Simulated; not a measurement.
# Ag3Zr3Ge3, a composed functional: a self-consistent calculation at fixed positions

Program: an electronic-structure code (development build), plane waves with its own PAW datasets. The cell is a known structure type with other elements put in, then strained and with its atoms displaced. It was generated, and needn't be a real material.

## Input

Lengths are in Å, energies in eV and positions fractional. Keys for the starting density, mixing and convergence are left out.

```yaml
crystal:
  lattice:
    - [6.888596, 0.150248, 0.024431]
    - [-3.314179, 6.031371, -0.008669]
    - [0.013689, 0.002295, 4.073322]
  atoms:
    - { symbol: Ag, position: [0.274971, 0.02473, 0.520609] }
    - { symbol: Ag, position: [0.745526, 0.744849, 0.50627] }
    - { symbol: Ag, position: [0.991293, 0.244828, 0.452778] }
    - { symbol: Zr, position: [0.5681, 0.008455, 0.037435] }
    - { symbol: Zr, position: [0.448525, 0.451584, 0.007571] }
    - { symbol: Zr, position: [0.012209, 0.593001, 0.057905] }
    - { symbol: Ge, position: [0.333516, 0.663304, 0.515509] }
    - { symbol: Ge, position: [0.678984, 0.315281, 0.514486] }
    - { symbol: Ge, position: [0.000127, 0.97844, 0.979385] }
kpoints:
  mp_grid: { grid: [2, 2, 3], shift: [0, 0, 0] }
magnetization:
  spin_polarized: false
scf:
  occupations: { method: fermi_dirac }
hamiltonian:
  pseudopotentials: { kind: paw }
  xc: { preset: r2scan0, exx: 0.167 }
basis:
  ecutwfc: 500
```

## Result

The hybrid ran on the mesh above. Its free energy and density were then corrected to a 3×3×5 mesh, by adding the change that an r2SCAN run showed between the two meshes.

- Free energy: -48303.8877 eV per cell, -5367.0986 eV per atom (its zero depends on the PAW datasets)
- Valence electrons: 135
- k-points at the start of the run: 8
- Spin: not polarised

Electrons near each atom are the smooth valence density's integral over a sphere (radii in Å: Ag 1.40, Zr 1.40, Ge 1.40). The spheres may overlap, only waves up to 11 Å⁻¹ are summed, and the values aren't ionic charges.

| Atom | Electrons |
|---|---|
| Ag 1 | 18.33 |
| Ag 2 | 18.29 |
| Ag 3 | 18.27 |
| Zr 4 | 9.89 |
| Zr 5 | 9.82 |
| Zr 6 | 9.90 |
| Ge 7 | 13.18 |
| Ge 8 | 13.26 |
| Ge 9 | 13.07 |

Long-wave Fourier components of the smooth valence density, as its integral over the cell times exp(-iG·r), in electrons:

| h k l | d, Å | Re | Im |
|---|---|---|---|
| 1 0 0 | 6.109 | 6.28 | 1.80 |
| 0 1 0 | 6.102 | 10.0 | 0.26 |
| 1 -1 0 | 5.888 | 6.90 | -1.24 |
| 0 0 1 | 4.073 | -32.8 | -3.36 |
| 1 1 0 | 3.570 | 8.58 | -14.6 |
| 2 -1 0 | 3.442 | 8.06 | 15.4 |
| 1 -2 0 | 3.438 | 8.49 | -23.8 |
| 1 0 1 | 3.399 | 5.18 | -5.82 |
| 0 1 1 | 3.389 | -2.16 | 7.47 |
| 0 1 -1 | 3.386 | 4.48 | 1.89 |
| 1 0 -1 | 3.379 | 1.55 | 3.26 |
| 1 -1 1 | 3.358 | 8.91 | 1.43 |
| 1 -1 -1 | 3.341 | -1.42 | -6.68 |
| 2 0 0 | 3.055 | 1.07 | 3.63 |

This state isn't known to be the ground state.
